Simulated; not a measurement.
# YKS2, a composed functional: a self-consistent calculation at fixed positions

Program: an electronic-structure code (development build), plane waves with its own PAW datasets. The cell matches entry 2105803 of the Crystallography Open Database, at 1.032 times its volume per atom.

## Input

Lengths are in Å, energies in eV and positions fractional. Keys for the starting density, mixing and convergence are left out.

```yaml
crystal:
  lattice:
    - [4.063571, 0.0, 0.0]
    - [-2.031786, 3.519158, 0.0]
    - [0.0, -2.346102, 7.3708]
  atoms:
    - { symbol: "Y", position: [0.5, 0.0, 0.5] }
    - { symbol: K, position: [0.0, 0.0, 0.0] }
    - { symbol: S, position: [0.23444, 0.46888, 0.70332] }
    - { symbol: S, position: [0.76556, 0.53112, 0.29668] }
kpoints:
  mp_grid: { grid: [5, 5, 3], shift: [0.0, 0.0, 0.5] }
magnetization:
  spin_polarized: false
scf:
  occupations: { method: fermi_dirac, width: 0.0429 }
  lower_state_search: "off"
hamiltonian:
  pseudopotentials: { kind: paw }
  xc:
    exchange: { pbe: { weight: 1.0, kappa: 0.582, mu: 0.1257 } }
    correlation: pbe
basis:
  ecutwfc: 420
```

## Result

- Free energy: -7070.8863 eV per cell, -1767.7216 eV per atom (its zero depends on the PAW datasets)
- Energy extrapolated to zero smearing: -7070.8863 eV per cell
- Valence electrons: 32
- k-points at the start of the run: 24
- Spin: not polarised

Electrons near each atom are the smooth valence density's integral over a sphere (radii in Å: Y 1.40, K 1.40, S 1.32). The spheres may overlap, only waves up to 11 Å⁻¹ are summed, and the values aren't ionic charges.

| Atom | Electrons |
|---|---|
| Y 1 | 8.79 |
| K 2 | 7.85 |
| S 3 | 5.34 |
| S 4 | 5.34 |

Long-wave Fourier components of the smooth valence density, as its integral over the cell times exp(-iG·r), in electrons:

| h k l | d, Å | Re | Im |
|---|---|---|---|
| 0 0 1 | 7.371 | -4.57 | 0.00 |
| 0 0 2 | 3.685 | 6.29 | 0.00 |
| 1 0 0 | 3.475 | 0.34 | 0.00 |
| 1 -1 0 | 3.475 | 0.34 | 0.00 |
| 0 1 -1 | 3.475 | 0.34 | 0.00 |
| 1 0 -1 | 3.353 | 5.14 | 0.00 |
| 1 -1 1 | 3.353 | 5.14 | 0.00 |
| 0 1 0 | 3.353 | 5.14 | 0.00 |
| 1 0 1 | 2.969 | 15.0 | 0.00 |
| 1 -1 -1 | 2.969 | 15.0 | 0.00 |
| 0 1 -2 | 2.969 | 15.0 | 0.00 |
| 1 0 -2 | 2.754 | 2.05 | 0.00 |
| 1 -1 2 | 2.754 | 2.05 | 0.00 |
| 0 1 1 | 2.754 | 2.05 | 0.00 |

This state isn't known to be the ground state.
